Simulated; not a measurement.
# Na6Al2P4, PBE: a self-consistent calculation at fixed positions

Program: an electronic-structure code (development build), plane waves with its own PAW datasets. The cell is a slab in vacuum. It was generated, and needn't be a real material.

## Input

Lengths are in Å, energies in eV and positions fractional. Keys for the starting density, mixing and convergence are left out.

```yaml
crystal:
  lattice:
    - [6.593503, 0.0, 0.0]
    - [3.915871, 11.386703, 0.0]
    - [0.0, 0.0, 19.46104658]
  atoms:
    - { symbol: Na, position: [0.648181, 0.802714, 0.48110631] }
    - { symbol: Na, position: [0.491368, 0.04794, 0.41394845] }
    - { symbol: Al, position: [0.064518, 0.801862, 0.475043] }
    - { symbol: Al, position: [0.192857, 0.589867, 0.56280668] }
    - { symbol: P, position: [0.189178, 0.013227, 0.48838544] }
    - { symbol: P, position: [0.121698, 0.406308, 0.5527331] }
    - { symbol: P, position: [0.421568, 0.635785, 0.46641936] }
    - { symbol: P, position: [0.687587, 0.242204, 0.41208982] }
    - { symbol: Na, position: [0.254705, 0.138695, 0.58791018] }
    - { symbol: Na, position: [0.050182, 0.293165, 0.4715715] }
    - { symbol: Na, position: [0.781314, 0.062391, 0.53626351] }
    - { symbol: Na, position: [0.504056, 0.357302, 0.51379632] }
kpoints:
  mp_grid: { grid: [3, 2, 1], shift: [0.0, 0.5, 0.0] }
magnetization:
  spin_polarized: false
scf:
  occupations: { method: fermi_dirac }
hamiltonian:
  pseudopotentials: { kind: paw }
  xc: pbe
basis:
  ecutwfc: 420
efield:
  axis: 3
  dipole_correction: true
```

## Result

- Free energy: -13010.7506 eV per cell, -1084.2292 eV per atom (its zero depends on the PAW datasets)
- Energy extrapolated to zero smearing: -13010.6167 eV per cell
- Valence electrons: 80
- k-points at the start of the run: 3
- Spin: not polarised

Electrons near each atom are the smooth valence density's integral over a sphere (radii in Å: Na 1.40, Al 1.40, P 1.39). The spheres may overlap, only waves up to 11 Å⁻¹ are summed, and the values aren't ionic charges.

| Atom | Electrons |
|---|---|
| Na 1 | 8.28 |
| Na 2 | 8.29 |
| Al 3 | 1.76 |
| Al 4 | 1.81 |
| P 5 | 4.20 |
| P 6 | 4.36 |
| P 7 | 4.17 |
| P 8 | 4.04 |
| Na 9 | 8.29 |
| Na 10 | 8.48 |
| Na 11 | 8.26 |
| Na 12 | 8.47 |

Long-wave Fourier components of the smooth valence density, as the integral over the cell of the density times exp(-iG·r), in electrons:

| h k l | d, Å | Re | Im |
|---|---|---|---|
| 0 0 1 | 19.461 | -74.4 | -1.58 |
| 0 1 0 | 11.387 | 13.2 | -19.8 |
| 0 1 1 | 9.828 | -9.72 | 15.4 |
| 0 1 -1 | 9.828 | -13.3 | 19.5 |
| 0 0 2 | 9.730 | 59.4 | 2.58 |
| 0 1 2 | 7.397 | 3.30 | -8.37 |
| 0 1 -2 | 7.397 | 10.6 | -14.7 |
| 0 0 3 | 6.487 | -40.2 | -2.79 |
| 1 1 0 | 6.418 | -10.1 | 1.20 |
| 1 0 0 | 6.235 | -9.90 | -3.93 |
| 1 1 1 | 6.096 | 8.40 | -1.59 |
| 1 1 -1 | 6.096 | 8.85 | -0.59 |
| 1 0 1 | 5.938 | 14.1 | 8.15 |
| 1 0 -1 | 5.938 | 3.46 | -2.32 |

This state isn't known to be the ground state.
